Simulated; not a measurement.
# Sc6Sb2Fe, PBE: a self-consistent calculation at fixed positions

Program: an electronic-structure code (development build), plane waves with its own PAW datasets. The cell is a slab in vacuum. It was generated, and needn't be a real material.

## Input

Lengths are in Å, energies in eV and positions fractional. Keys for the starting density, mixing and convergence are left out.

```yaml
crystal:
  lattice:
    - [8.70825, 0.0, 0.0]
    - [-3.460076, 6.901126, 0.0]
    - [0.0, 0.0, 20.08159131]
  atoms:
    - { symbol: Sc, position: [0.27793, 0.251118, 0.45441924] }
    - { symbol: Sc, position: [0.095876, 0.821451, 0.48465605] }
    - { symbol: Sc, position: [0.906881, 0.063176, 0.53546806] }
    - { symbol: Sb, position: [0.829694, 0.411307, 0.56387944] }
    - { symbol: Sb, position: [0.356764, 0.725209, 0.42327323] }
    - { symbol: Sc, position: [0.68475, 0.653143, 0.4859961] }
    - { symbol: Sc, position: [0.232133, 0.513521, 0.57672677] }
    - { symbol: Sc, position: [0.548973, 0.070736, 0.50170272] }
    - { symbol: Fe, position: [0.24506, 0.131073, 0.57212152] }
kpoints:
  mp_grid: { grid: [3, 3, 1], shift: [0.5, 0.0, 0.0] }
magnetization:
  spin_polarized: false
scf:
  occupations: { method: fermi_dirac, width: 0.1149 }
  lower_state_search: "off"
hamiltonian:
  pseudopotentials: { kind: paw }
  xc: pbe
efield:
  axis: 3
  dipole_correction: true
  amplitude: 0.197
basis:
  ecutwfc: 420
```

## Result

- Free energy: -30258.1831 eV per cell, -3362.0203 eV per atom (its zero depends on the PAW datasets)
- Energy extrapolated to zero smearing: -30257.8338 eV per cell
- Valence electrons: 112
- k-points at the start of the run: 5
- Spin: not polarised

Electrons near each atom are the smooth valence density's integral over a sphere (radii in Å: Sc 1.40, Sb 1.40, Fe 1.40). The spheres may overlap, only waves up to 11 Å⁻¹ are summed, and the values aren't ionic charges.

| Atom | Electrons |
|---|---|
| Sc 1 | 9.46 |
| Sc 2 | 9.41 |
| Sc 3 | 9.38 |
| Sb 4 | 13.09 |
| Sb 5 | 13.09 |
| Sc 6 | 9.30 |
| Sc 7 | 9.25 |
| Sc 8 | 9.34 |
| Fe 9 | 15.31 |

Long-wave Fourier components of the smooth valence density, as its integral over the cell times exp(-iG·r), in electrons:

| h k l | d, Å | Re | Im |
|---|---|---|---|
| 0 0 1 | 20.082 | -104 | 8.23 |
| 0 0 2 | 10.041 | 82.0 | -14.4 |
| 1 0 0 | 7.785 | 1.00 | -21.4 |
| 1 0 1 | 7.258 | -3.45 | 27.0 |
| 1 0 -1 | 7.258 | 1.23 | 9.22 |
| 1 -1 0 | 6.932 | 1.84 | -3.54 |
| 0 1 0 | 6.901 | 3.49 | -4.89 |
| 0 0 3 | 6.694 | -52.7 | 17.1 |
| 1 -1 1 | 6.552 | 1.65 | 5.80 |
| 1 -1 -1 | 6.552 | -6.44 | 2.69 |
| 0 1 1 | 6.527 | 8.58 | 3.19 |
| 0 1 -1 | 6.527 | -17.4 | 5.67 |
| 1 0 2 | 6.152 | 5.70 | -25.0 |
| 1 0 -2 | 6.152 | -3.06 | 6.14 |

This state isn't known to be the ground state.
